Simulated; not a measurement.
# Ge3Pd3Mn3, a composed functional: a self-consistent calculation at fixed positions

Program: an electronic-structure code (development build), plane waves with its own PAW datasets. The cell is strained, with displaced atoms. It was generated, and needn't be a real material.

## Input

Lengths are in Å, energies in eV and positions fractional. Keys for the starting density, mixing and convergence are left out.

```yaml
crystal:
  lattice:
    - [3.327488, 5.694976, -0.002276]
    - [-3.246048, 5.647957, -0.015766]
    - [0.007269, -0.005612, 3.546533]
  atoms:
    - { symbol: Ge, position: [0.326307, 0.327041, 0.000809] }
    - { symbol: Ge, position: [0.669151, 0.657309, 0.011373] }
    - { symbol: Ge, position: [0.993135, 0.001456, 0.495482] }
    - { symbol: Pd, position: [0.251923, 0.752098, 0.010411] }
    - { symbol: Pd, position: [0.752317, 0.002576, 0.001761] }
    - { symbol: Pd, position: [0.002678, 0.259948, 0.980569] }
    - { symbol: Mn, position: [0.586255, 0.416026, 0.502223] }
    - { symbol: Mn, position: [0.407261, 0.998945, 0.495981] }
    - { symbol: Mn, position: [0.005385, 0.591775, 0.48131] }
kpoints:
  mp_grid: { grid: [3, 3, 5], shift: [0.5, 0.5, 0.0] }
magnetization:
  spin_polarized: false
scf:
  occupations: { method: fermi_dirac }
  lower_state_search: "off"
hamiltonian:
  pseudopotentials: { kind: paw }
  xc: { exchange: r2scan, correlation: pbesol }
basis:
  ecutwfc: 500
```

## Result

- Free energy: -45626.8662 eV per cell, -5069.6518 eV per atom (its zero depends on the PAW datasets)
- Energy extrapolated to zero smearing: -45626.6434 eV per cell
- Valence electrons: 141
- k-points at the start of the run: 23
- Spin: not polarised

Electrons near each atom are the smooth valence density's integral over a sphere (radii in Å: Ge 1.40, Pd 1.40, Mn 1.40). The spheres may overlap, only waves up to 11 Å⁻¹ are summed, and the values aren't ionic charges.

| Atom | Electrons |
|---|---|
| Ge 1 | 13.30 |
| Ge 2 | 13.28 |
| Ge 3 | 13.65 |
| Pd 4 | 17.62 |
| Pd 5 | 17.62 |
| Pd 6 | 17.67 |
| Mn 7 | 14.30 |
| Mn 8 | 14.31 |
| Mn 9 | 14.33 |

Long-wave Fourier components of the smooth valence density, as its integral over the cell times exp(-iG·r), in electrons:

| h k l | d, Å | Re | Im |
|---|---|---|---|
| 1 0 0 | 5.723 | 7.24 | -0.82 |
| 1 1 0 | 5.671 | 5.92 | -0.71 |
| 0 1 0 | 5.652 | 5.43 | -0.31 |
| 0 0 1 | 3.546 | 15.5 | -2.01 |
| 2 1 0 | 3.298 | 2.37 | 0.55 |
| 1 -1 0 | 3.287 | 4.02 | 3.49 |
| 1 2 0 | 3.257 | 4.50 | 7.50 |
| 1 0 1 | 3.017 | -0.23 | 0.36 |
| 1 0 -1 | 3.012 | 0.37 | -0.41 |
| 1 1 -1 | 3.011 | -3.40 | -1.68 |
| 0 1 -1 | 3.011 | -4.62 | -1.53 |
| 1 1 1 | 3.003 | -0.34 | -0.54 |
| 0 1 1 | 2.997 | 2.32 | -0.45 |
| 2 0 0 | 2.861 | 6.50 | 0.40 |

This state isn't known to be the ground state.
